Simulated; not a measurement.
# Th2Mg4, a composed functional: a self-consistent calculation at fixed positions

Program: an electronic-structure code (development build), plane waves with its own PAW datasets. The cell is strained, with displaced atoms. It was generated, and needn't be a real material.

## Input

Lengths are in Å, energies in eV and positions fractional. Keys for the starting density, mixing and convergence are left out.

```yaml
crystal:
  lattice:
    - [0.066153, 4.277851, 4.267712]
    - [4.358407, 0.021147, 4.312719]
    - [4.404623, 4.369074, -0.025069]
  atoms:
    - { symbol: Th, position: [0.008451, 0.99502, 0.012351] }
    - { symbol: Th, position: [0.246754, 0.242085, 0.259918] }
    - { symbol: Mg, position: [0.617997, 0.624627, 0.623966] }
    - { symbol: Mg, position: [0.126289, 0.624361, 0.623438] }
    - { symbol: Mg, position: [0.631832, 0.63832, 0.117227] }
    - { symbol: Mg, position: [0.619885, 0.129818, 0.635988] }
kpoints:
  mp_grid: { grid: [2, 2, 2], shift: [0, 0, 0] }
magnetization:
  spin_polarized: false
scf:
  occupations: { method: fermi_dirac, width: 0.0346 }
hamiltonian:
  pseudopotentials: { kind: paw }
  xc: { exchange: pbesol, correlation: pbesol, exx: { coeff: 0.087 } }
basis:
  ecutwfc: 420
```

## Result

The hybrid ran on the mesh above. Its free energy and density were then corrected to a 4×4×4 mesh, by adding the change that a PBEsol run showed between the two meshes.

- Free energy: -33798.5814 eV per cell, -5633.0969 eV per atom (its zero depends on the PAW datasets)
- Valence electrons: 64
- k-points at the start of the run: 8
- Spin: not polarised

Electrons near each atom are the smooth valence density's integral over a sphere (radii in Å: Th 1.40, Mg 1.40). The spheres may overlap, only waves up to 11 Å⁻¹ are summed, and the values aren't ionic charges.

| Atom | Electrons |
|---|---|
| Th 1 | 8.44 |
| Th 2 | 8.44 |
| Mg 3 | 8.96 |
| Mg 4 | 8.95 |
| Mg 5 | 8.96 |
| Mg 6 | 8.96 |

Long-wave Fourier components of the smooth valence density, as its integral over the cell times exp(-iG·r), in electrons:

| h k l | d, Å | Re | Im |
|---|---|---|---|
| 0 0 1 | 5.052 | -4.32 | 4.46 |
| 1 1 1 | 5.013 | -5.72 | -4.05 |
| 0 1 0 | 4.981 | -3.80 | 5.01 |
| 1 0 0 | 4.912 | -4.63 | 3.86 |
| 0 1 1 | 4.347 | 1.28 | -0.26 |
| 1 0 1 | 4.311 | 0.00 | -0.61 |
| 1 1 0 | 4.302 | -0.63 | -0.57 |
| 1 1 2 | 3.102 | 7.71 | -1.99 |
| 0 1 -1 | 3.071 | 7.65 | 1.44 |
| 1 2 1 | 3.066 | 7.58 | -0.82 |
| 1 0 -1 | 3.050 | 7.55 | 2.18 |
| 1 -1 0 | 3.022 | 7.41 | -0.20 |
| 2 1 1 | 3.021 | 7.28 | -2.23 |
| 0 1 2 | 2.636 | 11.4 | 13.0 |

This state isn't known to be the ground state.
